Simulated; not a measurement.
# O4C4H2Ba2, PBE with spin-orbit coupling: a self-consistent calculation at fixed positions

Program: an electronic-structure code (development build), plane waves with its own PAW datasets. The cell is a known structure type with other elements put in, at an estimated volume. It was generated, and needn't be a real material.

## Input

Lengths are in Å, energies in eV and positions fractional. Keys for the starting density, mixing and convergence are left out.

```yaml
crystal:
  lattice:
    - [3.904118, 0.0, 0.0]
    - [1.131343, 5.651572, 0.0]
    - [0.515327, 1.935235, 8.505371]
  atoms:
    - { symbol: O, position: [0.89721, 0.81525, 0.71909] }
    - { symbol: O, position: [0.10279, 0.18475, 0.28091] }
    - { symbol: O, position: [0.59625, 0.27147, 0.64509] }
    - { symbol: O, position: [0.40375, 0.72853, 0.35491] }
    - { symbol: C, position: [0.7996, 0.06094, 0.75257] }
    - { symbol: C, position: [0.2004, 0.93906, 0.24743] }
    - { symbol: C, position: [0.9194, 0.10644, 0.93227] }
    - { symbol: C, position: [0.0806, 0.89356, 0.06773] }
    - { symbol: H, position: [0.860289, 0.321404, 0.94742] }
    - { symbol: H, position: [0.139711, 0.678596, 0.05258] }
    - { symbol: Ba, position: [0.4499, 0.6788, 0.6228] }
    - { symbol: Ba, position: [0.5501, 0.3212, 0.3772] }
kpoints:
  mp_grid: { grid: [5, 3, 2], shift: [0.5, 0.0, 0.5] }
magnetization:
  noncollinear: true
  spin_orbit: true
scf:
  occupations: { method: cold, width: 0.0637 }
hamiltonian:
  pseudopotentials: { kind: paw_fr }
  xc: pbe
basis:
  ecutwfc: 420
```

## Result

- Free energy: -15209.2100 eV per cell, -1267.4342 eV per atom (its zero depends on the PAW datasets)
- Energy extrapolated to zero smearing: -15209.2100 eV per cell
- Valence electrons: 62
- k-points at the start of the run: 15
- Spin: spinor wavefunctions, with every site's spin moment under 0.01 μB

Electrons near each atom are the smooth valence density's integral over a sphere (radii in Å: O 0.95, C 1.06, H 0.66, Ba 1.40). The spheres may overlap, only waves up to 11 Å⁻¹ are summed, and the values aren't ionic charges.

| Atom | Electrons |
|---|---|
| O 1 | 5.78 |
| O 2 | 5.78 |
| O 3 | 5.81 |
| O 4 | 5.81 |
| C 5 | 4.04 |
| C 6 | 4.04 |
| C 7 | 3.80 |
| C 8 | 3.80 |
| H 9 | 0.70 |
| H 10 | 0.70 |
| Ba 11 | 7.69 |
| Ba 12 | 7.69 |

Long-wave Fourier components of the smooth valence density, as its integral over the cell times exp(-iG·r), in electrons:

| h k l | d, Å | Re | Im |
|---|---|---|---|
| 0 0 1 | 8.505 | -12.8 | 0.00 |
| 0 1 0 | 5.511 | 7.72 | 0.00 |
| 0 1 1 | 5.179 | 3.49 | 0.00 |
| 0 0 2 | 4.253 | -12.6 | 0.00 |
| 0 1 -1 | 4.218 | 11.6 | 0.00 |
| 1 0 0 | 3.828 | -2.44 | 0.00 |
| 0 1 2 | 3.799 | 0.48 | 0.00 |
| 1 0 1 | 3.510 | 0.45 | 0.00 |
| 1 0 -1 | 3.471 | 28.6 | 0.00 |
| 1 1 0 | 3.464 | 19.2 | 0.00 |
| 1 1 1 | 3.394 | -16.0 | 0.00 |
| 0 1 -2 | 3.055 | -9.12 | 0.00 |
| 1 1 -1 | 3.049 | 10.3 | 0.00 |
| 1 1 2 | 2.912 | 7.04 | 0.00 |

This state isn't known to be the ground state.
